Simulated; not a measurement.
# Cu2SrSb2, a composed functional: a self-consistent calculation at fixed positions

Program: an electronic-structure code (development build), plane waves with its own PAW datasets. The cell is a known structure type with other elements put in, at an estimated volume. It was generated, and needn't be a real material.

## Input

Lengths are in Å, energies in eV and positions fractional. Keys for the starting density, mixing and convergence are left out.

```yaml
crystal:
  lattice:
    - [0.0, 4.42176384, 0.0]
    - [4.42176384, 0.0, 0.0]
    - [2.21088143, 2.21088143, -5.34163018]
  atoms:
    - { symbol: Cu, position: [0.75, 0.25, 0.5] }
    - { symbol: Cu, position: [0.25, 0.75, 0.5] }
    - { symbol: Sr, position: [0.0, 0.0, 0.0] }
    - { symbol: Sb, position: [0.375, 0.375, 0.25] }
    - { symbol: Sb, position: [0.625, 0.625, 0.75] }
kpoints:
  mp_grid: { grid: [5, 5, 4], shift: [0.5, 0.5, 0.0] }
magnetization:
  spin_polarized: false
scf:
  occupations: { method: fermi_dirac, width: 0.0736 }
  lower_state_search: "off"
hamiltonian:
  pseudopotentials: { kind: paw }
  xc: { exchange: { pbe: 0.12, rpw86: 0.88 }, correlation: lda }
basis:
  ecutwfc: 420
```

## Result

- Free energy: -30158.5420 eV per cell, -6031.7084 eV per atom (its zero depends on the PAW datasets)
- Energy extrapolated to zero smearing: -30158.5315 eV per cell
- Valence electrons: 78
- k-points at the start of the run: 33
- Spin: not polarised

Electrons near each atom are the smooth valence density's integral over a sphere (radii in Å: Cu 1.40, Sr 1.40, Sb 1.40). The spheres may overlap, only waves up to 11 Å⁻¹ are summed, and the values aren't ionic charges.

| Atom | Electrons |
|---|---|
| Cu 1 | 18.74 |
| Cu 2 | 18.74 |
| Sr 3 | 8.09 |
| Sb 4 | 13.49 |
| Sb 5 | 13.49 |

Long-wave Fourier components of the smooth valence density, as the integral over the cell of the density times exp(-iG·r), in electrons:

| h k l | d, Å | Re | Im |
|---|---|---|---|
| 0 0 1 | 5.342 | -27.3 | 0.00 |
| 0 1 0 | 4.086 | -9.38 | 0.00 |
| 0 1 1 | 4.086 | -9.39 | 0.00 |
| 1 0 0 | 4.086 | -9.38 | 0.00 |
| 1 0 1 | 4.086 | -9.39 | 0.00 |
| 1 1 1 | 3.127 | -6.56 | 0.00 |
| 1 -1 0 | 3.127 | -6.57 | 0.00 |
| 0 1 2 | 2.773 | 16.0 | 0.00 |
| 0 1 -1 | 2.773 | 16.0 | 0.00 |
| 1 0 2 | 2.773 | 16.0 | 0.00 |
| 1 0 -1 | 2.773 | 16.0 | 0.00 |
| 1 1 0 | 2.698 | 31.8 | 0.00 |
| 1 1 2 | 2.698 | 31.8 | 0.00 |
| 1 -1 1 | 2.698 | 31.8 | 0.00 |

This state isn't known to be the ground state.
